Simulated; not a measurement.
# Pr2, r2SCAN: a self-consistent calculation at fixed positions

Program: an electronic-structure code (development build), plane waves with its own PAW datasets. The system is an isolated atom, molecule or cluster in a periodic box.

## Input

Lengths are in Å, energies in eV and positions fractional. Keys for the starting density, mixing and convergence are left out.

```yaml
crystal:
  lattice:
    - [13.443886, 0.0, 0.0]
    - [0.0, 15.047857, 0.0]
    - [0.0, 0.0, 11.916488]
  atoms:
    - { symbol: Pr, position: [0.59871, 0.653458, 0.560922] }
    - { symbol: Pr, position: [0.775768, 0.884151, 0.528285] }
kpoints:
  mp_grid: { grid: [1, 1, 1], shift: [0.0, 0.0, 0.0] }
magnetization:
  spin_polarized: false
scf:
  occupations: { method: fermi_dirac }
hamiltonian:
  pseudopotentials: { kind: paw }
  xc: r2scan
basis:
  ecutwfc: 500
```

## Result

- Free energy: -13886.5380 eV per cell, -6943.2690 eV per atom (its zero depends on the PAW datasets)
- Energy extrapolated to zero smearing: -13886.0040 eV per cell
- Valence electrons: 26
- k-points at the start of the run: 1
- Spin: not polarised

Electrons near each atom are the smooth valence density's integral over a sphere (radii in Å: Pr 1.40). The spheres may overlap, only waves up to 11 Å⁻¹ are summed, and the values aren't ionic charges.

| Atom | Electrons |
|---|---|
| Pr 1 | 10.30 |
| Pr 2 | 10.30 |

Long-wave Fourier components of the smooth valence density, as its integral over the cell times exp(-iG·r), in electrons:

| h k l | d, Å | Re | Im |
|---|---|---|---|
| 0 1 0 | 15.048 | 2.19 | 18.4 |
| 1 0 0 | 13.444 | -7.99 | 19.2 |
| 0 0 1 | 11.916 | -23.0 | 6.63 |
| 1 1 0 | 10.026 | -6.50 | -1.84 |
| 1 -1 0 | 10.026 | 20.1 | 11.3 |
| 0 1 1 | 9.342 | -7.28 | -17.3 |
| 0 1 -1 | 9.342 | 2.52 | -15.4 |
| 1 0 1 | 8.918 | 2.34 | -20.4 |
| 1 0 -1 | 8.918 | 11.3 | -14.1 |
| 1 1 1 | 7.672 | 8.46 | -0.03 |
| 1 1 -1 | 7.672 | 3.56 | 2.22 |
| 1 -1 1 | 7.672 | -20.6 | -4.86 |
| 1 -1 -1 | 7.672 | -15.3 | -15.6 |
| 0 2 0 | 7.524 | -2.68 | 0.65 |

This state isn't known to be the ground state.
